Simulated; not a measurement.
# P8W2, r2SCAN: a self-consistent calculation at fixed positions

Program: an electronic-structure code (development build), plane waves with its own PAW datasets. The cell is a known structure type with other elements put in, at an estimated volume. It was generated, and needn't be a real material.

## Input

Lengths are in Å, energies in eV and positions fractional. Keys for the starting density, mixing and convergence are left out.

```yaml
crystal:
  lattice:
    - [5.079961, 0.0, 0.0]
    - [2.539981, -5.182981, 0.0]
    - [0.0, 0.0, -5.612824]
  atoms:
    - { symbol: P, position: [0.7284, 0.964, 0.698] }
    - { symbol: P, position: [0.2716, 0.036, 0.198] }
    - { symbol: P, position: [0.6924, 0.036, 0.302] }
    - { symbol: P, position: [0.3076, 0.964, 0.802] }
    - { symbol: W, position: [0.1741, 0.6518, 0.75] }
    - { symbol: W, position: [0.8259, 0.3482, 0.25] }
    - { symbol: P, position: [0.3628, 0.6352, 0.3662] }
    - { symbol: P, position: [0.6372, 0.3648, 0.8662] }
    - { symbol: P, position: [0.998, 0.3648, 0.6338] }
    - { symbol: P, position: [0.002, 0.6352, 0.1338] }
kpoints:
  mp_grid: { grid: [4, 4, 3], shift: [0.0, 0.0, 0.0] }
magnetization:
  spin_polarized: false
scf:
  occupations: { method: methfessel_paxton, width: 0.0295 }
  lower_state_search: "off"
hamiltonian:
  pseudopotentials: { kind: paw }
  xc: r2scan
basis:
  ecutwfc: 500
```

## Result

- Free energy: -26865.5841 eV per cell, -2686.5584 eV per atom (its zero depends on the PAW datasets)
- Energy extrapolated to zero smearing: -26865.5845 eV per cell
- Valence electrons: 68
- k-points at the start of the run: 14
- Spin: not polarised

Electrons near each atom are the smooth valence density's integral over a sphere (radii in Å: P 1.39, W 1.40). The spheres may overlap, only waves up to 11 Å⁻¹ are summed, and the values aren't ionic charges.

| Atom | Electrons |
|---|---|
| P 1 | 5.16 |
| P 2 | 5.16 |
| P 3 | 5.16 |
| P 4 | 5.16 |
| W 5 | 13.43 |
| W 6 | 13.43 |
| P 7 | 5.12 |
| P 8 | 5.12 |
| P 9 | 5.12 |
| P 10 | 5.12 |

Long-wave Fourier components of the smooth valence density, as its integral over the cell times exp(-iG·r), in electrons:

| h k l | d, Å | Re | Im |
|---|---|---|---|
| 0 1 0 | 5.183 | -8.65 | 0.00 |
| 1 1 0 | 4.562 | 8.81 | 0.00 |
| 1 0 0 | 4.562 | 8.81 | 0.00 |
| 0 1 1 | 3.808 | -11.6 | 0.00 |
| 0 1 -1 | 3.808 | 11.6 | 0.00 |
| 1 0 1 | 3.540 | 12.6 | -0.53 |
| 1 0 -1 | 3.540 | -12.6 | -0.53 |
| 1 1 1 | 3.540 | -12.6 | -0.53 |
| 1 1 -1 | 3.540 | 12.6 | -0.53 |
| 1 2 0 | 2.857 | -17.9 | 0.00 |
| 1 -1 0 | 2.857 | -17.9 | 0.00 |
| 0 0 2 | 2.806 | -19.3 | 0.00 |
| 0 2 0 | 2.591 | -0.52 | 0.00 |
| 1 2 1 | 2.546 | 1.49 | -4.01 |

This state isn't known to be the ground state.
